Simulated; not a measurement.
# Se3, a composed functional: a self-consistent calculation at fixed positions

Program: an electronic-structure code (development build), plane waves with its own PAW datasets. The cell is a known structure type with other elements put in, at an estimated volume, with no exact symmetry. It was generated, and needn't be a real material.

## Input

Lengths are in Å, energies in eV and positions fractional. Keys for the starting density, mixing and convergence are left out.

```yaml
crystal:
  lattice:
    - [-0.02787112, 4.21804571, 0.00571218]
    - [3.71437423, -2.13390692, -0.0081664]
    - [-0.10904525, -0.00399973, -3.47637408]
  atoms:
    - { symbol: Se, position: [0.352302, 0.66359, 0.351552] }
    - { symbol: Se, position: [0.700067, 0.35389, 0.688229] }
    - { symbol: Se, position: [0.980116, 0.004421, 0.010893] }
kpoints:
  mp_grid: { grid: [3, 3, 4], shift: [0, 0, 0] }
magnetization:
  spin_polarized: false
scf:
  occupations: { method: fermi_dirac }
hamiltonian:
  pseudopotentials: { kind: paw }
  xc: { exchange: pbe, correlation: pbe, exx: { coeff: 0.36 } }
basis:
  ecutwfc: 420
```

## Result

The hybrid ran on the mesh above. Its free energy and density were then corrected to a 5×5×5 mesh, by adding the change that a PBE run showed between the two meshes.

- Free energy: -16411.0442 eV per cell, -5470.3481 eV per atom (its zero depends on the PAW datasets)
- Valence electrons: 48
- k-points at the start of the run: 19
- Spin: not polarised

Electrons near each atom are the smooth valence density's integral over a sphere (radii in Å: Se 1.40). The spheres may overlap, only waves up to 11 Å⁻¹ are summed, and the values aren't ionic charges.

| Atom | Electrons |
|---|---|
| Se 1 | 14.97 |
| Se 2 | 14.96 |
| Se 3 | 14.97 |

Long-wave Fourier components of the smooth valence density, as its integral over the cell times exp(-iG·r), in electrons:

| h k l | d, Å | Re | Im |
|---|---|---|---|
| 0 1 0 | 3.699 | -1.50 | 0.41 |
| 1 -1 0 | 3.685 | 0.53 | 3.09 |
| 1 0 0 | 3.643 | 0.99 | 3.28 |
| 0 0 1 | 3.477 | 0.27 | 0.62 |
| 0 1 -1 | 2.572 | 1.09 | -0.21 |
| 1 -1 1 | 2.545 | 28.2 | -3.65 |
| 1 0 -1 | 2.537 | 28.5 | 1.08 |
| 1 -1 -1 | 2.513 | -0.88 | 1.91 |
| 0 1 1 | 2.496 | 27.9 | -4.27 |
| 1 0 1 | 2.494 | -0.49 | 3.47 |
| 1 -2 0 | 2.141 | 24.7 | 0.59 |
| 1 1 0 | 2.116 | 24.2 | -2.76 |
| 2 -1 0 | 2.109 | 23.7 | -2.21 |
| 0 2 0 | 1.849 | 1.96 | 0.17 |

This state isn't known to be the ground state.
